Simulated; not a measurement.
# Li7Cl8, PBE: a self-consistent calculation at fixed positions

Program: an electronic-structure code (development build), plane waves with its own PAW datasets. The cell is a crystal's, with a point defect. It was generated, and needn't be a real material.

## Input

Lengths are in Å, energies in eV and positions fractional. Keys for the starting density, mixing and convergence are left out.

```yaml
crystal:
  lattice:
    - [0.0, 5.18140373, 5.18140373]
    - [5.18140373, 0.0, 5.18140373]
    - [5.18140373, 5.18140373, 0.0]
  atoms:
    - { symbol: Li, position: [0.0, 0.0, 0.5] }
    - { symbol: Li, position: [0.0, 0.5, 0.0] }
    - { symbol: Li, position: [0.0, 0.5, 0.5] }
    - { symbol: Li, position: [0.5, 0.0, 0.0] }
    - { symbol: Li, position: [0.5, 0.0, 0.5] }
    - { symbol: Li, position: [0.5, 0.5, 0.0] }
    - { symbol: Li, position: [0.5, 0.5, 0.5] }
    - { symbol: Cl, position: [0.25, 0.25, 0.25] }
    - { symbol: Cl, position: [0.25, 0.25, 0.75], spin: 0.1667 }
    - { symbol: Cl, position: [0.25, 0.75, 0.25], spin: 0.1667 }
    - { symbol: Cl, position: [0.25, 0.75, 0.75], spin: 0.1667 }
    - { symbol: Cl, position: [0.75, 0.25, 0.25], spin: 0.1667 }
    - { symbol: Cl, position: [0.75, 0.25, 0.75], spin: 0.1667 }
    - { symbol: Cl, position: [0.75, 0.75, 0.25], spin: 0.1667 }
    - { symbol: Cl, position: [0.75, 0.75, 0.75] }
kpoints:
  mp_grid: { grid: [3, 3, 3], shift: [0.0, 0.0, 0.0] }
magnetization:
  spin_polarized: true
scf:
  occupations: { method: gaussian, width: 0.0227 }
hamiltonian:
  pseudopotentials: { kind: paw }
  xc: pbe
basis:
  ecutwfc: 420
```

## Result

- Free energy: -10093.2012 eV per cell, -672.8801 eV per atom (its zero depends on the PAW datasets)
- Energy extrapolated to zero smearing: -10093.1981 eV per cell
- Valence electrons: 77
- k-points at the start of the run: 4
- Spin: collinear
- Total spin moment of the cell: about 1.0 μB

Electrons near each atom are the smooth valence density's integral over a sphere (radii in Å: Li 1.40, Cl 1.28). The spheres may overlap, only waves up to 11 Å⁻¹ are summed, and the values aren't ionic charges. The spin moments are the program's own, from other spheres that don't overlap.

| Atom | Electrons | Spin moment, μB |
|---|---|---|
| Li 1 | 2.59 | 0.00 |
| Li 2 | 2.59 | 0.00 |
| Li 3 | 2.59 | 0.00 |
| Li 4 | 2.59 | 0.00 |
| Li 5 | 2.59 | 0.00 |
| Li 6 | 2.59 | 0.00 |
| Li 7 | 2.62 | 0.00 |
| Cl 8 | 6.25 | 0.04 |
| Cl 9 | 6.19 | 0.13 |
| Cl 10 | 6.19 | 0.13 |
| Cl 11 | 6.19 | 0.13 |
| Cl 12 | 6.19 | 0.13 |
| Cl 13 | 6.19 | 0.13 |
| Cl 14 | 6.19 | 0.13 |
| Cl 15 | 6.25 | 0.04 |

Long-wave Fourier components of the smooth valence density, as its integral over the cell times exp(-iG·r), in electrons:

| h k l | d, Å | Re | Im |
|---|---|---|---|
| 0 0 1 | 5.983 | -2.44 | 0.00 |
| 0 1 0 | 5.983 | -2.44 | 0.00 |
| 1 0 0 | 5.983 | -2.44 | 0.00 |
| 1 1 1 | 5.983 | -2.44 | 0.00 |
| 0 1 1 | 5.181 | -2.28 | 0.00 |
| 1 0 1 | 5.181 | -2.28 | 0.00 |
| 1 1 0 | 5.181 | -2.28 | 0.00 |
| 0 1 -1 | 3.664 | -1.94 | 0.00 |
| 1 0 -1 | 3.664 | -1.94 | 0.00 |
| 1 1 2 | 3.664 | -1.94 | 0.00 |
| 1 2 1 | 3.664 | -1.94 | 0.00 |
| 1 -1 0 | 3.664 | -1.94 | 0.00 |
| 2 1 1 | 3.664 | -1.94 | 0.00 |
| 0 1 2 | 3.124 | -1.82 | 0.00 |

This state isn't known to be the ground state.
